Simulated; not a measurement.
# Ir4Si4Sm2, PBE +U: a self-consistent calculation at fixed positions

Program: an electronic-structure code (development build), plane waves with its own PAW datasets. The cell matches entry 1539471 of the Crystallography Open Database, at 0.961 times its volume per atom.

## Input

Lengths are in Å, energies in eV and positions fractional. Keys for the starting density, mixing and convergence are left out.

```yaml
crystal:
  lattice:
    - [-2.00454831, 2.00454831, 4.9415594]
    - [2.00454831, -2.00454831, 4.9415594]
    - [4.00909661, 4.00909661, -9.88311879]
  atoms:
    - { symbol: Ir, position: [0.75, 0.25, 0.25], spin: 1.0 }
    - { symbol: Ir, position: [0.75, 0.25, 0.75], spin: 1.0 }
    - { symbol: Ir, position: [0.25, 0.75, 0.25], spin: 1.0 }
    - { symbol: Ir, position: [0.25, 0.75, 0.75], spin: 1.0 }
    - { symbol: Si, position: [0.375, 0.375, 0.0] }
    - { symbol: Si, position: [0.375, 0.375, 0.5] }
    - { symbol: Si, position: [0.625, 0.625, 0.0] }
    - { symbol: Si, position: [0.625, 0.625, 0.5] }
    - { symbol: Sm, position: [0.0, 0.0, 0.0], spin: 5.0 }
    - { symbol: Sm, position: [0.0, 0.0, 0.5], spin: 5.0 }
kpoints:
  mp_grid: { grid: [5, 5, 3], shift: [0.5, 0.5, 0.0] }
magnetization:
  spin_polarized: true
scf:
  occupations: { method: fermi_dirac }
hamiltonian:
  pseudopotentials: { kind: paw }
  xc: pbe
  hubbard:
    projectors: all-electron-ortho-atomic
    sites:
      - { species: Ir, l: d, u_eff: 2.54 }
      - { species: Sm, l: f, u_eff: 2.24 }
basis:
  ecutwfc: 420
```

## Result

- Free energy: -66774.2588 eV per cell, -6677.4259 eV per atom (its zero depends on the PAW datasets)
- Energy extrapolated to zero smearing: -66774.1817 eV per cell
- Valence electrons: 116
- k-points at the start of the run: 38 (the crystal's symmetry wasn't imposed)
- Spin: collinear
- Total spin moment of the cell: about 11.3 μB

Electrons near each atom are the smooth valence density's integral over a sphere (radii in Å: Ir 1.40, Si 1.40, Sm 1.40). The spheres may overlap, only waves up to 11 Å⁻¹ are summed, and the values aren't ionic charges. The spin moments are the program's own, from other spheres that don't overlap.

| Atom | Electrons | Spin moment, μB |
|---|---|---|
| Ir 1 | 16.49 | -0.01 |
| Ir 2 | 16.49 | -0.01 |
| Ir 3 | 16.49 | -0.01 |
| Ir 4 | 16.49 | -0.01 |
| Si 5 | 4.23 | 0.00 |
| Si 6 | 4.23 | 0.00 |
| Si 7 | 4.23 | 0.00 |
| Si 8 | 4.23 | 0.00 |
| Sm 9 | 13.83 | 5.46 |
| Sm 10 | 13.83 | 5.46 |

Long-wave Fourier components of the smooth valence density, as its integral over the cell times exp(-iG·r), in electrons:

| h k l | d, Å | Re | Im |
|---|---|---|---|
| 1 1 -2 | 4.942 | -30.7 | 0.00 |
| 0 1 0 | 3.715 | 16.0 | 0.00 |
| 1 0 0 | 3.715 | 16.0 | 0.00 |
| 0 1 -2 | 3.715 | 16.0 | 0.00 |
| 1 0 -2 | 3.715 | 16.0 | 0.00 |
| 1 -1 0 | 2.835 | -17.7 | 0.00 |
| 0 0 2 | 2.835 | -17.8 | 0.00 |
| 1 2 -2 | 2.545 | 16.3 | 0.00 |
| 2 1 -2 | 2.545 | 16.3 | 0.00 |
| 1 2 -4 | 2.545 | 16.3 | 0.00 |
| 2 1 -4 | 2.545 | 16.3 | 0.00 |
| 2 2 -4 | 2.471 | 43.4 | 0.00 |
| 0 2 -2 | 2.459 | 45.5 | 0.00 |
| 2 0 -2 | 2.459 | 45.6 | 0.00 |

This state isn't known to be the ground state. An open f shell has many self-consistent states, and a run often ends in a higher one.
